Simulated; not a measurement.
# CuP2Ca2Cl2, r2SCAN: a self-consistent calculation at fixed positions

Program: an electronic-structure code (development build), plane waves with its own PAW datasets. The cell is a known structure type with other elements put in, then strained and with its atoms displaced. It was generated, and needn't be a real material.

## Input

Lengths are in Å, energies in eV and positions fractional. Keys for the starting density, mixing and convergence are left out.

```yaml
crystal:
  lattice:
    - [-0.055493, 4.037894, -0.027879]
    - [3.963666, -0.055493, 0.024761]
    - [1.898929, 2.053304, -9.013539]
  atoms:
    - { symbol: Cu, position: [0.0001, 0.007111, 0.996682] }
    - { symbol: P, position: [0.506098, 0.009692, 0.996456] }
    - { symbol: P, position: [0.995889, 0.500909, 0.997321] }
    - { symbol: Ca, position: [0.422914, 0.414058, 0.184776] }
    - { symbol: Ca, position: [0.580047, 0.593103, 0.820317] }
    - { symbol: Cl, position: [0.170404, 0.16963, 0.655625] }
    - { symbol: Cl, position: [0.834495, 0.827616, 0.338129] }
kpoints:
  mp_grid: { grid: [5, 5, 2], shift: [0.5, 0.0, 0.5] }
magnetization:
  spin_polarized: true
  magnetic_field: -2.58
scf:
  occupations: { method: fermi_dirac }
hamiltonian:
  pseudopotentials: { kind: paw }
  xc: r2scan
basis:
  ecutwfc: 500
```

## Result

- Free energy: -13964.5352 eV per cell, -1994.9336 eV per atom (its zero depends on the PAW datasets)
- Energy extrapolated to zero smearing: -13964.5096 eV per cell
- Valence electrons: 63
- k-points at the start of the run: 25
- Spin: collinear, with every site's spin moment under 0.01 μB

Electrons near each atom are the smooth valence density's integral over a sphere (radii in Å: Cu 1.40, P 1.39, Ca 1.40, Cl 1.28). The spheres may overlap, only waves up to 11 Å⁻¹ are summed, and the values aren't ionic charges.

| Atom | Electrons |
|---|---|
| Cu 1 | 20.01 |
| P 2 | 5.51 |
| P 3 | 5.63 |
| Ca 4 | 8.66 |
| Ca 5 | 8.75 |
| Cl 6 | 6.18 |
| Cl 7 | 6.19 |

Long-wave Fourier components of the smooth valence density, as its integral over the cell times exp(-iG·r), in electrons:

| h k l | d, Å | Re | Im |
|---|---|---|---|
| 0 0 1 | 9.011 | 27.7 | 0.31 |
| 0 0 2 | 4.505 | 9.22 | 1.07 |
| 1 0 1 | 3.950 | 9.65 | 0.79 |
| 1 0 0 | 3.928 | 8.76 | 0.22 |
| 0 1 0 | 3.880 | 9.03 | -0.57 |
| 0 1 1 | 3.860 | 9.23 | 0.04 |
| 1 0 2 | 3.372 | 9.60 | 0.44 |
| 1 0 -1 | 3.330 | 7.69 | 0.14 |
| 0 1 -1 | 3.326 | 8.53 | -1.05 |
| 0 1 2 | 3.289 | 8.84 | -0.64 |
| 0 0 3 | 3.004 | 14.0 | 2.06 |
| 1 -1 0 | 2.868 | 28.1 | 0.52 |
| 1 1 1 | 2.789 | 27.5 | -0.70 |
| 1 -1 1 | 2.747 | 11.1 | 0.77 |

This state isn't known to be the ground state.
